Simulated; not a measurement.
# Ni2C2O6, a composed functional: a self-consistent calculation at fixed positions

Program: an electronic-structure code (development build), plane waves with its own PAW datasets. The cell is a known structure type with other elements put in, at an estimated volume. It was generated, and needn't be a real material.

## Input

Lengths are in Å, energies in eV and positions fractional. Keys for the starting density, mixing and convergence are left out.

```yaml
crystal:
  lattice:
    - [4.73732418, 0.0, 0.0]
    - [-2.36866158, 4.10264949, 0.0]
    - [-2.36866158, 1.36755017, 5.17445446]
  atoms:
    - { symbol: Ni, position: [0.0, 0.0, 0.0] }
    - { symbol: Ni, position: [0.5, 0.5, 0.5] }
    - { symbol: C, position: [0.25, 0.75, 0.75] }
    - { symbol: C, position: [0.75, 0.25, 0.25] }
    - { symbol: O, position: [0.51975, 0.75, 0.75] }
    - { symbol: O, position: [0.25, 0.01975, 0.75] }
    - { symbol: O, position: [0.98025, 0.48025, 0.75] }
    - { symbol: O, position: [0.48025, 0.25, 0.25] }
    - { symbol: O, position: [0.75, 0.98025, 0.25] }
    - { symbol: O, position: [0.01975, 0.51975, 0.25] }
kpoints:
  mp_grid: { grid: [5, 5, 4], shift: [0.0, 0.0, 0.0] }
magnetization:
  spin_polarized: false
scf:
  occupations: { method: fermi_dirac }
  lower_state_search: "off"
hamiltonian:
  pseudopotentials: { kind: paw }
  xc:
    exchange: { pbe: { weight: 1.0, kappa: 0.908, mu: 0.1271 } }
    correlation: { pbe: { weight: 1.0, beta: 0.063 } }
basis:
  ecutwfc: 420
```

## Result

- Free energy: -15453.6062 eV per cell, -1545.3606 eV per atom (its zero depends on the PAW datasets)
- Energy extrapolated to zero smearing: -15453.4453 eV per cell
- Valence electrons: 80
- k-points at the start of the run: 33
- Spin: not polarised

Electrons near each atom are the smooth valence density's integral over a sphere (radii in Å: Ni 1.38, C 1.06, O 0.95). The spheres may overlap, only waves up to 11 Å⁻¹ are summed, and the values aren't ionic charges.

| Atom | Electrons |
|---|---|
| Ni 1 | 17.24 |
| Ni 2 | 17.24 |
| C 3 | 6.06 |
| C 4 | 6.06 |
| O 5 | 5.91 |
| O 6 | 5.91 |
| O 7 | 5.91 |
| O 8 | 5.91 |
| O 9 | 5.91 |
| O 10 | 5.91 |

Long-wave Fourier components of the smooth valence density, as its integral over the cell times exp(-iG·r), in electrons:

| h k l | d, Å | Re | Im |
|---|---|---|---|
| 0 1 1 | 3.627 | 17.0 | 0.00 |
| 1 0 -1 | 3.627 | 17.0 | 0.00 |
| 1 -1 0 | 3.627 | 17.0 | 0.00 |
| 0 1 -1 | 2.819 | 36.2 | 0.00 |
| 1 0 1 | 2.819 | 36.2 | 0.00 |
| 1 -1 -2 | 2.819 | 36.2 | 0.00 |
| 0 0 2 | 2.587 | -2.16 | 0.00 |
| 1 1 0 | 2.369 | 17.7 | 0.00 |
| 1 -2 -1 | 2.369 | 17.7 | 0.00 |
| 2 -1 -1 | 2.369 | 17.7 | 0.00 |
| 1 1 1 | 2.154 | 14.7 | 0.00 |
| 1 1 -1 | 2.154 | -14.7 | 0.00 |
| 1 -2 0 | 2.154 | 14.7 | 0.00 |
| 1 -2 -2 | 2.154 | -14.7 | 0.00 |

This state isn't known to be the ground state.
